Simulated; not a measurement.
# As2Sr2Ag2, r2SCAN: a self-consistent calculation at fixed positions

Program: an electronic-structure code (development build), plane waves with its own PAW datasets. The cell is a known structure type with other elements put in, at an estimated volume. It was generated, and needn't be a real material.

## Input

Lengths are in Å, energies in eV and positions fractional. Keys for the starting density, mixing and convergence are left out.

```yaml
crystal:
  lattice:
    - [4.440637, 0.0, 0.0]
    - [-2.220319, 3.845709, 0.0]
    - [0.0, 0.0, 8.289055]
  atoms:
    - { symbol: As, position: [0.3333, 0.6667, 0.25] }
    - { symbol: As, position: [0.6666, 0.3333, 0.75] }
    - { symbol: Sr, position: [0.0, 0.0, 0.0] }
    - { symbol: Sr, position: [0.0, 0.0, 0.5] }
    - { symbol: Ag, position: [0.3333, 0.6667, 0.75] }
    - { symbol: Ag, position: [0.6666, 0.3333, 0.25] }
kpoints:
  mp_grid: { grid: [5, 5, 2], shift: [0.0, 0.0, 0.0] }
magnetization:
  spin_polarized: false
scf:
  occupations: { method: fermi_dirac }
  lower_state_search: "off"
hamiltonian:
  pseudopotentials: { kind: paw }
  xc: r2scan
basis:
  ecutwfc: 500
```

## Result

- Free energy: -32052.6939 eV per cell, -5342.1156 eV per atom (its zero depends on the PAW datasets)
- Energy extrapolated to zero smearing: -32052.6888 eV per cell
- Valence electrons: 88
- k-points at the start of the run: 18
- Spin: not polarised

Electrons near each atom are the smooth valence density's integral over a sphere (radii in Å: As 1.40, Sr 1.40, Ag 1.40). The spheres may overlap, only waves up to 11 Å⁻¹ are summed, and the values aren't ionic charges.

| Atom | Electrons |
|---|---|
| As 1 | 14.26 |
| As 2 | 14.26 |
| Sr 3 | 8.03 |
| Sr 4 | 8.03 |
| Ag 5 | 18.25 |
| Ag 6 | 18.25 |

Long-wave Fourier components of the smooth valence density, as its integral over the cell times exp(-iG·r), in electrons:

| h k l | d, Å | Re | Im |
|---|---|---|---|
| 0 0 2 | 4.144 | -41.8 | 0.00 |
| 0 1 0 | 3.846 | -14.5 | 0.00 |
| 1 -1 0 | 3.846 | -14.5 | -0.01 |
| 1 0 0 | 3.846 | -14.5 | -0.01 |
| 0 1 1 | 3.489 | -4.86 | 0.00 |
| 0 1 -1 | 3.489 | 4.86 | 0.00 |
| 1 0 1 | 3.489 | 4.86 | 0.00 |
| 1 0 -1 | 3.489 | -4.86 | 0.00 |
| 1 -1 1 | 3.489 | -4.86 | 0.00 |
| 1 -1 -1 | 3.489 | 4.86 | 0.00 |
| 0 1 2 | 2.819 | 30.2 | 0.00 |
| 0 1 -2 | 2.819 | 30.2 | 0.00 |
| 1 -1 2 | 2.819 | 30.3 | 0.01 |
| 1 -1 -2 | 2.819 | 30.3 | 0.01 |

This state isn't known to be the ground state.
